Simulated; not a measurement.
# Li2Mn4O8, a composed functional: a self-consistent calculation at fixed positions

Program: an electronic-structure code (development build), plane waves with its own PAW datasets. The cell matches entry 1513988 of the Crystallography Open Database, at 1.015 times its volume per atom.

## Input

Lengths are in Å, energies in eV and positions fractional. Keys for the starting density, mixing and convergence are left out.

```yaml
crystal:
  lattice:
    - [0.0, 4.13815007, 4.13815007]
    - [4.13815007, 0.0, 4.13815007]
    - [4.13815007, 4.13815007, 0.0]
  atoms:
    - { symbol: Li, position: [0.0, 0.0, 0.0] }
    - { symbol: Li, position: [0.25, 0.25, 0.25] }
    - { symbol: Mn, position: [0.625, 0.625, 0.625] }
    - { symbol: Mn, position: [0.125, 0.625, 0.625] }
    - { symbol: Mn, position: [0.625, 0.625, 0.125] }
    - { symbol: Mn, position: [0.625, 0.125, 0.625] }
    - { symbol: O, position: [0.3876, 0.3876, 0.3876] }
    - { symbol: O, position: [0.4128, 0.8624, 0.8624] }
    - { symbol: O, position: [0.3876, 0.3876, 0.8372] }
    - { symbol: O, position: [0.8624, 0.4128, 0.8624] }
    - { symbol: O, position: [0.8372, 0.3876, 0.3876] }
    - { symbol: O, position: [0.8624, 0.8624, 0.8624] }
    - { symbol: O, position: [0.3876, 0.8372, 0.3876] }
    - { symbol: O, position: [0.8624, 0.8624, 0.4128] }
kpoints:
  mp_grid: { grid: [4, 4, 4], shift: [0.0, 0.0, 0.0] }
magnetization:
  spin_polarized: false
scf:
  occupations: { method: fermi_dirac }
  lower_state_search: "off"
hamiltonian:
  pseudopotentials: { kind: paw }
  xc: { exchange: slater, correlation: pbe }
basis:
  ecutwfc: 420
```

## Result

- Free energy: -20037.6666 eV per cell, -1431.2619 eV per atom (its zero depends on the PAW datasets)
- Energy extrapolated to zero smearing: -20037.2180 eV per cell
- Valence electrons: 114
- k-points at the start of the run: 8
- Spin: not polarised

Electrons near each atom are the smooth valence density's integral over a sphere (radii in Å: Li 1.40, Mn 1.40, O 0.95). The spheres may overlap, only waves up to 11 Å⁻¹ are summed, and the values aren't ionic charges.

| Atom | Electrons |
|---|---|
| Li 1 | 3.50 |
| Li 2 | 3.50 |
| Mn 3 | 15.42 |
| Mn 4 | 15.42 |
| Mn 5 | 15.42 |
| Mn 6 | 15.42 |
| O 7 | 5.60 |
| O 8 | 5.60 |
| O 9 | 5.60 |
| O 10 | 5.60 |
| O 11 | 5.60 |
| O 12 | 5.60 |
| O 13 | 5.60 |
| O 14 | 5.60 |

Long-wave Fourier components of the smooth valence density, as its integral over the cell times exp(-iG·r), in electrons:

| h k l | d, Å | Re | Im |
|---|---|---|---|
| 0 0 1 | 4.778 | -19.0 | 19.0 |
| 0 1 0 | 4.778 | -19.0 | 19.0 |
| 1 0 0 | 4.778 | -19.0 | 19.0 |
| 1 1 1 | 4.778 | -19.0 | -19.0 |
| 0 1 -1 | 2.926 | 4.54 | 0.00 |
| 1 0 -1 | 2.926 | 4.54 | 0.00 |
| 1 1 2 | 2.926 | 4.54 | 0.00 |
| 1 2 1 | 2.926 | 4.54 | 0.00 |
| 1 -1 0 | 2.926 | 4.54 | 0.00 |
| 2 1 1 | 2.926 | 4.54 | 0.00 |
| 0 1 2 | 2.495 | 13.6 | 13.6 |
| 0 2 1 | 2.495 | 13.6 | 13.6 |
| 1 0 2 | 2.495 | 13.6 | 13.6 |
| 1 1 -1 | 2.495 | 13.6 | -13.6 |

This state isn't known to be the ground state.
